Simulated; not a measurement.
# Li4P2Cu2, r2SCAN: a self-consistent calculation at fixed positions

Program: an electronic-structure code (development build), plane waves with its own PAW datasets. The cell matches entry 1528022 of the Crystallography Open Database, at 0.976 times its volume per atom.

## Input

Lengths are in Å, energies in eV and positions fractional. Keys for the starting density, mixing and convergence are left out.

```yaml
crystal:
  lattice:
    - [4.01268938, 0.0, 0.0]
    - [-2.00634469, 3.47508821, 0.0]
    - [0.0, 0.0, 7.6623023]
  atoms:
    - { symbol: Li, position: [0.3333, 0.6667, 0.58] }
    - { symbol: Li, position: [0.6667, 0.3333, 0.42] }
    - { symbol: Li, position: [0.3333, 0.6667, 0.88] }
    - { symbol: Li, position: [0.6667, 0.3333, 0.12] }
    - { symbol: P, position: [0.3333, 0.6667, 0.24] }
    - { symbol: P, position: [0.6667, 0.3333, 0.76] }
    - { symbol: Cu, position: [0.0, 0.0, 0.229] }
    - { symbol: Cu, position: [0.0, 0.0, 0.771] }
kpoints:
  mp_grid: { grid: [5, 5, 3], shift: [0.0, 0.0, 0.5] }
magnetization:
  spin_polarized: false
scf:
  occupations: { method: fermi_dirac }
  lower_state_search: "off"
hamiltonian:
  pseudopotentials: { kind: paw }
  xc: r2scan
basis:
  ecutwfc: 500
```

## Result

- Free energy: -15605.9609 eV per cell, -1950.7451 eV per atom (its zero depends on the PAW datasets)
- Energy extrapolated to zero smearing: -15605.9438 eV per cell
- Valence electrons: 60
- k-points at the start of the run: 24
- Spin: not polarised

Electrons near each atom are the smooth valence density's integral over a sphere (radii in Å: Li 1.40, P 1.39, Cu 1.40). The spheres may overlap, only waves up to 11 Å⁻¹ are summed, and the values aren't ionic charges.

| Atom | Electrons |
|---|---|
| Li 1 | 2.84 |
| Li 2 | 2.84 |
| Li 3 | 3.13 |
| Li 4 | 3.13 |
| P 5 | 4.78 |
| P 6 | 4.78 |
| Cu 7 | 18.81 |
| Cu 8 | 18.81 |

Long-wave Fourier components of the smooth valence density, as the integral over the cell of the density times exp(-iG·r), in electrons:

| h k l | d, Å | Re | Im |
|---|---|---|---|
| 0 0 1 | 7.662 | 4.56 | 0.00 |
| 0 0 2 | 3.831 | -33.9 | 0.00 |
| 1 -1 0 | 3.475 | 24.5 | 0.00 |
| 1 0 0 | 3.475 | 24.5 | 0.00 |
| 0 1 0 | 3.475 | 24.5 | 0.00 |
| 1 -1 1 | 3.165 | 3.73 | 0.00 |
| 1 -1 -1 | 3.165 | 4.41 | 0.00 |
| 1 0 1 | 3.165 | 4.41 | 0.00 |
| 1 0 -1 | 3.165 | 3.73 | 0.00 |
| 0 1 1 | 3.165 | 3.73 | 0.00 |
| 0 1 -1 | 3.165 | 4.41 | 0.00 |
| 1 -1 2 | 2.574 | -26.2 | 0.00 |
| 1 -1 -2 | 2.574 | -25.7 | 0.00 |
| 1 0 2 | 2.574 | -25.7 | 0.00 |

This state isn't known to be the ground state.
